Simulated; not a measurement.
# Te2Ge2Hf2, a composed functional: a self-consistent calculation at fixed positions

Program: an electronic-structure code (development build), plane waves with its own PAW datasets. The cell is a known structure type with other elements put in, at an estimated volume. It was generated, and needn't be a real material.

## Input

Lengths are in Å, energies in eV and positions fractional. Keys for the starting density, mixing and convergence are left out.

```yaml
crystal:
  lattice:
    - [3.794864, 0.0, 0.0]
    - [0.0, 3.794864, 0.0]
    - [0.0, 0.0, 8.433031]
  atoms:
    - { symbol: Te, position: [0.0, 0.5, 0.618] }
    - { symbol: Te, position: [0.5, 0.0, 0.382] }
    - { symbol: Ge, position: [0.0, 0.0, 0.0] }
    - { symbol: Ge, position: [0.5, 0.5, 0.0] }
    - { symbol: Hf, position: [0.0, 0.5, 0.267] }
    - { symbol: Hf, position: [0.5, 0.0, 0.733] }
kpoints:
  mp_grid: { grid: [3, 3, 2], shift: [0, 0, 0] }
magnetization:
  spin_polarized: false
scf:
  occupations: { method: fermi_dirac }
hamiltonian:
  pseudopotentials: { kind: paw }
  xc:
    exchange: pbe
    correlation: pbe
    exx: [{ coeff: 0.271, omega: 0.602 }, { coeff: 0.056 }]
basis:
  ecutwfc: 420
```

## Result

The hybrid ran on the mesh above. Its free energy and density were then corrected to a 5×5×2 mesh, by adding the change that a PBE run showed between the two meshes.

- Free energy: -54006.5966 eV per cell, -9001.0994 eV per atom (its zero depends on the PAW datasets)
- Valence electrons: 112
- k-points at the start of the run: 6
- Spin: not polarised

Electrons near each atom are the smooth valence density's integral over a sphere (radii in Å: Te 1.40, Ge 1.40, Hf 1.40). The spheres may overlap, only waves up to 11 Å⁻¹ are summed, and the values aren't ionic charges.

| Atom | Electrons |
|---|---|
| Te 1 | 14.43 |
| Te 2 | 14.43 |
| Ge 3 | 13.06 |
| Ge 4 | 13.06 |
| Hf 5 | 23.99 |
| Hf 6 | 23.99 |

Long-wave Fourier components of the smooth valence density, as its integral over the cell times exp(-iG·r), in electrons:

| h k l | d, Å | Re | Im |
|---|---|---|---|
| 0 0 1 | 8.433 | -0.52 | 0.00 |
| 0 0 2 | 4.216 | -15.7 | 0.00 |
| 0 1 1 | 3.461 | 0.00 | 23.4 |
| 0 1 -1 | 3.461 | 0.00 | -23.4 |
| 1 0 1 | 3.461 | 0.00 | -23.4 |
| 1 0 -1 | 3.461 | 0.00 | 23.4 |
| 0 1 2 | 2.821 | 0.00 | 10.7 |
| 0 1 -2 | 2.821 | 0.00 | -10.7 |
| 1 0 2 | 2.821 | 0.00 | -10.7 |
| 1 0 -2 | 2.821 | 0.00 | 10.7 |
| 0 0 3 | 2.811 | 39.7 | 0.00 |
| 1 1 0 | 2.683 | -30.9 | 0.00 |
| 1 -1 0 | 2.683 | -30.9 | 0.00 |
| 1 1 1 | 2.557 | 32.8 | 0.00 |

This state isn't known to be the ground state.
